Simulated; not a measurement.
# Na2Ge2Al2, a composed functional: a self-consistent calculation at fixed positions

Program: an electronic-structure code (development build), plane waves with its own PAW datasets. The cell is strained, with displaced atoms. It was generated, and needn't be a real material.

## Input

Lengths are in Å, energies in eV and positions fractional. Keys for the starting density, mixing and convergence are left out.

```yaml
crystal:
  lattice:
    - [4.287844, -0.051014, -0.067929]
    - [-0.051014, 4.282036, 0.02917]
    - [-0.12116, 0.052028, 7.772329]
  atoms:
    - { symbol: Na, position: [0.245568, 0.248054, 0.624979] }
    - { symbol: Na, position: [0.767045, 0.728417, 0.373414] }
    - { symbol: Ge, position: [0.242195, 0.23604, 0.213482] }
    - { symbol: Ge, position: [0.745554, 0.752729, 0.78894] }
    - { symbol: Al, position: [0.742653, 0.227854, 0.01073] }
    - { symbol: Al, position: [0.218557, 0.719736, 0.991118] }
kpoints:
  mp_grid: { grid: [3, 3, 1], shift: [0, 0, 0] }
magnetization:
  spin_polarized: false
scf:
  occupations: { method: fermi_dirac }
hamiltonian:
  pseudopotentials: { kind: paw }
  xc:
    exchange: pbe
    correlation: pbe
    exx: [{ coeff: 0.242, omega: 0.869 }, { coeff: 0.105 }]
basis:
  ecutwfc: 420
```

## Result

The hybrid ran on the mesh above. Its free energy and density were then corrected to a 4×4×3 mesh, by adding the change that a PBE run showed between the two meshes.

- Free energy: -12640.8072 eV per cell, -2106.8012 eV per atom (its zero depends on the PAW datasets)
- Valence electrons: 52
- k-points at the start of the run: 5
- Spin: not polarised

Electrons near each atom are the smooth valence density's integral over a sphere (radii in Å: Na 1.40, Ge 1.40, Al 1.40). The spheres may overlap, only waves up to 11 Å⁻¹ are summed, and the values aren't ionic charges.

| Atom | Electrons |
|---|---|
| Na 1 | 8.20 |
| Na 2 | 8.20 |
| Ge 3 | 12.93 |
| Ge 4 | 12.93 |
| Al 5 | 1.96 |
| Al 6 | 1.96 |

Long-wave Fourier components of the smooth valence density, as the integral over the cell of the density times exp(-iG·r), in electrons:

| h k l | d, Å | Re | Im |
|---|---|---|---|
| 0 0 1 | 7.769 | -0.91 | -0.13 |
| 1 0 0 | 4.285 | 1.44 | -0.01 |
| 0 1 0 | 4.281 | 0.23 | -0.03 |
| 0 0 2 | 3.885 | -17.8 | 0.28 |
| 1 0 -1 | 3.803 | 10.6 | 1.49 |
| 0 1 1 | 3.770 | -10.4 | 0.25 |
| 0 1 -1 | 3.729 | 12.0 | 0.28 |
| 1 0 1 | 3.704 | -11.3 | -0.95 |
| 1 -1 0 | 3.065 | 31.8 | -1.40 |
| 1 1 0 | 2.994 | -31.6 | -1.60 |
| 1 0 -2 | 2.924 | 21.6 | -0.21 |
| 0 1 2 | 2.895 | -22.7 | -1.30 |
| 1 -1 -1 | 2.882 | -3.49 | 1.02 |
| 0 1 -2 | 2.858 | 20.8 | 1.22 |

This state isn't known to be the ground state.
